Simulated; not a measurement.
# Mn8Co8Si8, r2SCAN: a self-consistent calculation at fixed positions

Program: an electronic-structure code (development build), plane waves with its own PAW datasets. The cell is a slab in vacuum. It was generated, and needn't be a real material.

## Input

Lengths are in Å, energies in eV and positions fractional. Keys for the starting density, mixing and convergence are left out.

```yaml
crystal:
  lattice:
    - [15.032914, 0.0, 0.0]
    - [0.025869, 3.616891, 0.0]
    - [0.0, 0.0, 14.382818]
  atoms:
    - { symbol: Mn, position: [0.016844, 0.253763, 0.007067] }
    - { symbol: Mn, position: [0.433045, 0.247099, 0.190929] }
    - { symbol: Mn, position: [0.729645, 0.744308, 0.098316] }
    - { symbol: Mn, position: [0.144024, 0.736583, 0.285394] }
    - { symbol: Mn, position: [0.57481, 0.232028, 0.037543] }
    - { symbol: Mn, position: [0.996712, 0.271982, 0.216274] }
    - { symbol: Mn, position: [0.283492, 0.749738, 0.126036] }
    - { symbol: Mn, position: [0.706883, 0.699128, 0.310582] }
    - { symbol: Co, position: [0.189835, 0.246344, 0.027106] }
    - { symbol: Co, position: [0.614829, 0.221837, 0.211462] }
    - { symbol: Co, position: [0.444066, 0.772803, 0.035188] }
    - { symbol: Co, position: [0.86753, 0.74419, 0.221563] }
    - { symbol: Co, position: [0.860876, 0.254197, 0.091072] }
    - { symbol: Co, position: [0.277605, 0.25116, 0.288432] }
    - { symbol: Co, position: [0.103137, 0.75846, 0.10686] }
    - { symbol: Co, position: [0.531371, 0.713354, 0.294989] }
    - { symbol: Si, position: [0.161295, 0.246108, 0.181046] }
    - { symbol: Si, position: [0.586231, 0.253764, 0.366453] }
    - { symbol: Si, position: [0.9518, 0.742564, 0.089303] }
    - { symbol: Si, position: [0.371565, 0.733479, 0.270543] }
    - { symbol: Si, position: [0.351747, 0.280336, 0.0484] }
    - { symbol: Si, position: [0.77194, 0.237099, 0.239537] }
    - { symbol: Si, position: [0.561316, 0.730721, 0.135479] }
    - { symbol: Si, position: [0.982262, 0.744038, 0.325711] }
kpoints:
  mp_grid: { grid: [2, 5, 1], shift: [0.5, 0.0, 0.0] }
magnetization:
  spin_polarized: false
scf:
  occupations: { method: fermi_dirac }
  lower_state_search: "off"
hamiltonian:
  pseudopotentials: { kind: paw }
  xc: r2scan
basis:
  ecutwfc: 500
```

## Result

- Free energy: -77373.1060 eV per cell, -3223.8794 eV per atom (its zero depends on the PAW datasets)
- Energy extrapolated to zero smearing: -77372.3297 eV per cell
- Valence electrons: 288
- k-points at the start of the run: 5
- Spin: not polarised

Electrons near each atom are the smooth valence density's integral over a sphere (radii in Å: Mn 1.40, Co 1.39, Si 1.40). The spheres may overlap, only waves up to 11 Å⁻¹ are summed, and the values aren't ionic charges.

| Atom | Electrons |
|---|---|
| Mn 1 | 14.37 |
| Mn 2 | 14.66 |
| Mn 3 | 14.10 |
| Mn 4 | 14.44 |
| Mn 5 | 14.40 |
| Mn 6 | 14.58 |
| Mn 7 | 14.63 |
| Mn 8 | 14.58 |
| Co 9 | 16.61 |
| Co 10 | 17.25 |
| Co 11 | 16.80 |
| Co 12 | 17.14 |
| Co 13 | 16.85 |
| Co 14 | 16.71 |
| Co 15 | 17.07 |
| Co 16 | 17.13 |
| Si 17 | 4.05 |
| Si 18 | 3.50 |
| Si 19 | 3.97 |
| Si 20 | 3.70 |
| Si 21 | 3.73 |
| Si 22 | 3.80 |
| Si 23 | 4.08 |
| Si 24 | 3.31 |

Long-wave Fourier components of the smooth valence density, as the integral over the cell of the density times exp(-iG·r), in electrons:

| h k l | d, Å | Re | Im |
|---|---|---|---|
| 1 0 0 | 15.033 | -4.84 | -6.49 |
| 0 0 1 | 14.383 | 116 | -194 |
| 1 0 1 | 10.392 | 14.2 | -4.15 |
| 1 0 -1 | 10.392 | 6.74 | -18.5 |
| 2 0 0 | 7.516 | 10.1 | -20.9 |
| 0 0 2 | 7.191 | -39.2 | -78.1 |
| 2 0 1 | 6.662 | 2.59 | 1.74 |
| 2 0 -1 | 6.662 | 24.8 | -2.36 |
| 1 0 2 | 6.487 | 9.00 | -26.5 |
| 1 0 -2 | 6.487 | 7.66 | -0.66 |
| 2 0 2 | 5.196 | 23.8 | -4.36 |
| 2 0 -2 | 5.196 | -3.12 | 0.52 |
| 3 0 0 | 5.011 | -15.4 | 13.7 |
| 0 0 3 | 4.794 | 31.3 | -1.05 |

This state isn't known to be the ground state. Spin polarisation was switched off, and a magnetic state may lie much lower.
